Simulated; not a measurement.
# Au2Si2Ce, a composed functional: a self-consistent calculation at fixed positions

Program: an electronic-structure code (development build), plane waves with its own PAW datasets. The cell is strained, with displaced atoms. It was generated, and needn't be a real material.

## Input

Lengths are in Å, energies in eV and positions fractional. Keys for the starting density, mixing and convergence are left out.

```yaml
crystal:
  lattice:
    - [0.000223, 4.489212, 0.084056]
    - [4.172255, 0.000223, -0.103508]
    - [2.208744, 2.145234, -4.814986]
  atoms:
    - { symbol: Au, position: [0.745432, 0.264845, 0.516681] }
    - { symbol: Au, position: [0.244459, 0.790173, 0.469047] }
    - { symbol: Si, position: [0.372728, 0.430966, 0.202329] }
    - { symbol: Si, position: [0.602415, 0.624561, 0.775706] }
    - { symbol: Ce, position: [0.954188, 0.987995, 0.0529] }
kpoints:
  mp_grid: { grid: [3, 3, 2], shift: [0, 0, 0] }
magnetization:
  spin_polarized: false
scf:
  occupations: { method: fermi_dirac, width: 0.0465 }
hamiltonian:
  pseudopotentials: { kind: paw }
  xc:
    exchange: pbe
    correlation: pbe
    exx: { coeff: 0.132, omega: 0.267 }
basis:
  ecutwfc: 420
```

## Result

The hybrid ran on the mesh above. Its free energy and density were then corrected to a 4×5×4 mesh, by adding the change that a PBE run showed between the two meshes.

- Free energy: -34152.6134 eV per cell, -6830.5227 eV per atom (its zero depends on the PAW datasets)
- Valence electrons: 58
- k-points at the start of the run: 10
- Spin: not polarised

Electrons near each atom are the smooth valence density's integral over a sphere (radii in Å: Au 1.40, Si 1.40, Ce 1.40). The spheres may overlap, only waves up to 11 Å⁻¹ are summed, and the values aren't ionic charges.

| Atom | Electrons |
|---|---|
| Au 1 | 18.14 |
| Au 2 | 18.14 |
| Si 3 | 3.90 |
| Si 4 | 3.87 |
| Ce 5 | 9.33 |

Long-wave Fourier components of the smooth valence density, as the integral over the cell of the density times exp(-iG·r), in electrons:

| h k l | d, Å | Re | Im |
|---|---|---|---|
| 0 0 1 | 4.798 | -22.0 | -3.94 |
| 1 0 0 | 4.127 | 3.59 | 1.76 |
| 1 0 1 | 4.004 | -0.87 | -1.13 |
| 0 1 1 | 3.895 | 5.42 | -1.61 |
| 0 1 0 | 3.755 | 5.47 | 0.62 |
| 1 1 1 | 3.056 | -16.8 | 2.38 |
| 1 -1 0 | 3.051 | -16.5 | -3.29 |
| 1 0 -1 | 2.655 | 6.50 | 2.06 |
| 1 -1 -1 | 2.652 | 23.7 | 5.16 |
| 0 1 2 | 2.602 | -1.14 | -1.56 |
| 1 1 2 | 2.590 | 23.2 | -1.98 |
| 1 1 0 | 2.566 | 23.1 | -1.69 |
| 1 0 2 | 2.557 | 9.22 | -0.42 |
| 1 -1 1 | 2.504 | 21.7 | 4.44 |

This state isn't known to be the ground state. Spin polarisation was switched off, and a magnetic state may lie much lower.
